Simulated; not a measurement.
# K4As4Ge2, a composed functional: a self-consistent calculation at fixed positions

Program: an electronic-structure code (development build), plane waves with its own PAW datasets. The cell is a crystal's, with a point defect. It was generated, and needn't be a real material.

## Input

Lengths are in Å, energies in eV and positions fractional. Keys for the starting density, mixing and convergence are left out.

```yaml
crystal:
  lattice:
    - [-3.7e-05, 0.016071, 6.608437]
    - [6.755017, -3.560924, 3.295557]
    - [6.747803, 3.547212, -3.295631]
  atoms:
    - { symbol: K, position: [0.334885, 0.019085, 0.690738] }
    - { symbol: K, position: [0.651079, 0.995511, 0.298834] }
    - { symbol: K, position: [0.163167, 0.692778, 0.019028] }
    - { symbol: K, position: [0.839953, 0.307789, 0.977858] }
    - { symbol: As, position: [0.254225, 0.502057, 0.500954] }
    - { symbol: Ge, position: [0.74745, 0.502289, 0.498681] }
    - { symbol: Ge, position: [0.330727, 0.766486, 0.436954] }
    - { symbol: As, position: [0.676095, 0.219555, 0.571471] }
    - { symbol: As, position: [0.169496, 0.426069, 0.780779] }
    - { symbol: As, position: [0.81666, 0.572905, 0.216059] }
kpoints:
  mp_grid: { grid: [4, 3, 3], shift: [0.0, 0.5, 0.5] }
magnetization:
  spin_polarized: false
scf:
  occupations: { method: gaussian, width: 0.0389 }
  lower_state_search: "off"
hamiltonian:
  pseudopotentials: { kind: paw }
  xc: { exchange: rpw86, correlation: pbe }
basis:
  ecutwfc: 420
```

## Result

- Free energy: -34432.3203 eV per cell, -3443.2320 eV per atom (its zero depends on the PAW datasets)
- Energy extrapolated to zero smearing: -34432.3203 eV per cell
- Valence electrons: 124
- k-points at the start of the run: 19
- Spin: not polarised

Electrons near each atom are the smooth valence density's integral over a sphere (radii in Å: K 1.40, As 1.40, Ge 1.40). The spheres may overlap, only waves up to 11 Å⁻¹ are summed, and the values aren't ionic charges.

| Atom | Electrons |
|---|---|
| K 1 | 7.82 |
| K 2 | 7.82 |
| K 3 | 7.82 |
| K 4 | 7.82 |
| As 5 | 14.10 |
| Ge 6 | 13.05 |
| Ge 7 | 12.98 |
| As 8 | 14.04 |
| As 9 | 14.02 |
| As 10 | 14.02 |

Long-wave Fourier components of the smooth valence density, as its integral over the cell times exp(-iG·r), in electrons:

| h k l | d, Å | Re | Im |
|---|---|---|---|
| 0 1 1 | 6.751 | 33.1 | 0.73 |
| 0 1 0 | 6.306 | -36.8 | -1.06 |
| 0 0 1 | 6.296 | -34.6 | 0.99 |
| 1 0 -1 | 5.936 | 0.18 | -0.56 |
| 1 1 0 | 5.936 | 0.18 | 0.63 |
| 1 0 0 | 4.857 | -0.95 | 0.32 |
| 1 1 -1 | 4.833 | -2.19 | -1.42 |
| 1 -1 -1 | 3.945 | 19.5 | -0.35 |
| 1 1 1 | 3.940 | -20.4 | -1.26 |
| 1 2 0 | 3.933 | 18.8 | 1.79 |
| 1 0 -2 | 3.927 | -19.8 | -2.08 |
| 0 2 1 | 3.809 | -27.1 | 1.71 |
| 0 1 2 | 3.802 | -24.4 | 0.25 |
| 1 -1 -2 | 3.720 | 1.11 | 0.78 |

This state isn't known to be the ground state.
